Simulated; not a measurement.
# Ho2Au2Ge2, r2SCAN: a self-consistent calculation at fixed positions

Program: an electronic-structure code (development build), plane waves with its own PAW datasets. The cell matches entry 1510163 of the Crystallography Open Database, at 0.986 times its volume per atom.

## Input

Lengths are in Å, energies in eV and positions fractional. Keys for the starting density, mixing and convergence are left out.

```yaml
crystal:
  lattice:
    - [4.380106, 0.0, 0.0]
    - [-2.190053, 3.793285, 0.0]
    - [0.0, 0.0, 7.198263]
  atoms:
    - { symbol: Ho, position: [0.0, 0.0, 0.9628] }
    - { symbol: Ho, position: [0.0, 0.0, 0.4628] }
    - { symbol: Au, position: [0.3333, 0.6667, 0.25] }
    - { symbol: Au, position: [0.6666, 0.3333, 0.75] }
    - { symbol: Ge, position: [0.3333, 0.6667, 0.6705] }
    - { symbol: Ge, position: [0.6666, 0.3333, 0.1705] }
kpoints:
  mp_grid: { grid: [5, 5, 3], shift: [0.0, 0.0, 0.0] }
magnetization:
  spin_polarized: false
scf:
  occupations: { method: fermi_dirac, width: 0.0509 }
  lower_state_search: standard
hamiltonian:
  pseudopotentials: { kind: paw }
  xc: r2scan
basis:
  ecutwfc: 500
```

## Result

- Free energy: -57593.4607 eV per cell, -9598.9101 eV per atom (its zero depends on the PAW datasets)
- Energy extrapolated to zero smearing: -57593.2980 eV per cell
- Valence electrons: 108
- k-points at the start of the run: 24
- Spin: not polarised

Electrons near each atom are the smooth valence density's integral over a sphere (radii in Å: Ho 1.40, Au 1.40, Ge 1.40). The spheres may overlap, only waves up to 11 Å⁻¹ are summed, and the values aren't ionic charges.

| Atom | Electrons |
|---|---|
| Ho 1 | 18.94 |
| Ho 2 | 18.94 |
| Au 3 | 18.11 |
| Au 4 | 18.11 |
| Ge 5 | 13.19 |
| Ge 6 | 13.19 |

Long-wave Fourier components of the smooth valence density, as its integral over the cell times exp(-iG·r), in electrons:

| h k l | d, Å | Re | Im |
|---|---|---|---|
| 0 1 0 | 3.793 | 6.20 | 0.00 |
| 1 0 0 | 3.793 | 6.19 | -0.01 |
| 1 -1 0 | 3.793 | 6.19 | -0.01 |
| 0 0 2 | 3.599 | -11.4 | -4.31 |
| 0 1 1 | 3.356 | 6.58 | -8.60 |
| 0 1 -1 | 3.356 | -6.58 | -8.60 |
| 1 0 1 | 3.356 | -6.58 | 8.60 |
| 1 0 -1 | 3.356 | 6.58 | 8.60 |
| 1 -1 1 | 3.356 | 6.58 | -8.60 |
| 1 -1 -1 | 3.356 | -6.58 | -8.60 |
| 0 1 2 | 2.611 | 36.8 | 18.5 |
| 0 1 -2 | 2.611 | 36.8 | -18.5 |
| 1 0 2 | 2.611 | 36.8 | 18.5 |
| 1 0 -2 | 2.611 | 36.8 | -18.5 |

This state isn't known to be the ground state.
